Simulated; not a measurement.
# OsClCu3Pt3, r2SCAN: a self-consistent calculation at fixed positions

Program: an electronic-structure code (development build), plane waves with its own PAW datasets. The cell is a known structure type with other elements put in, then strained and with its atoms displaced. It was generated, and needn't be a real material.

## Input

Lengths are in Å, energies in eV and positions fractional. Keys for the starting density, mixing and convergence are left out.

```yaml
crystal:
  lattice:
    - [3.463406, 1.901385, 3.192104]
    - [-3.494256, 1.949233, 3.195527]
    - [0.026013, -3.933946, 3.24488]
  atoms:
    - { symbol: Os, position: [0.244602, 0.249771, 0.246436] }
    - { symbol: Cl, position: [0.576706, 0.571081, 0.570031] }
    - { symbol: Cu, position: [0.775962, 0.205028, 0.775184] }
    - { symbol: Cu, position: [0.764167, 0.771176, 0.19454] }
    - { symbol: Cu, position: [0.205669, 0.769552, 0.760275] }
    - { symbol: Pt, position: [0.974037, 0.470481, 0.968722] }
    - { symbol: Pt, position: [0.972063, 0.975599, 0.459803] }
    - { symbol: Pt, position: [0.460621, 0.96536, 0.976004] }
kpoints:
  mp_grid: { grid: [4, 4, 4], shift: [0.5, 0.5, 0.0] }
magnetization:
  spin_polarized: false
scf:
  occupations: { method: fermi_dirac, width: 0.0305 }
  lower_state_search: "off"
hamiltonian:
  pseudopotentials: { kind: paw }
  xc: r2scan
basis:
  ecutwfc: 500
```

## Result

- Free energy: -69972.6746 eV per cell, -8746.5843 eV per atom (its zero depends on the PAW datasets)
- Energy extrapolated to zero smearing: -69972.6627 eV per cell
- Valence electrons: 134
- k-points at the start of the run: 32
- Spin: not polarised

Electrons near each atom are the smooth valence density's integral over a sphere (radii in Å: Os 1.40, Cl 1.28, Cu 1.40, Pt 1.40). The spheres may overlap, only waves up to 11 Å⁻¹ are summed, and the values aren't ionic charges.

| Atom | Electrons |
|---|---|
| Os 1 | 15.45 |
| Cl 2 | 6.37 |
| Cu 3 | 19.80 |
| Cu 4 | 19.86 |
| Cu 5 | 19.92 |
| Pt 6 | 17.82 |
| Pt 7 | 17.74 |
| Pt 8 | 17.76 |

Long-wave Fourier components of the smooth valence density, as its integral over the cell times exp(-iG·r), in electrons:

| h k l | d, Å | Re | Im |
|---|---|---|---|
| 0 1 0 | 5.086 | 19.0 | 9.70 |
| 0 0 1 | 5.044 | 20.0 | 8.75 |
| 1 0 0 | 5.037 | 19.6 | 8.49 |
| 1 0 1 | 3.775 | -3.87 | 2.44 |
| 0 1 1 | 3.760 | -4.10 | -0.68 |
| 1 1 0 | 3.689 | -3.50 | -2.09 |
| 1 -1 0 | 3.479 | -10.6 | 1.67 |
| 0 1 -1 | 3.426 | -10.1 | 1.58 |
| 1 0 -1 | 3.385 | -10.8 | 0.59 |
| 1 1 1 | 3.211 | -33.2 | 39.3 |
| 1 -1 1 | 2.879 | -30.9 | -52.1 |
| 1 -1 -1 | 2.849 | -31.5 | 53.0 |
| 1 1 -1 | 2.789 | -33.0 | -51.4 |
| 0 2 0 | 2.543 | -17.6 | 7.20 |

This state isn't known to be the ground state.
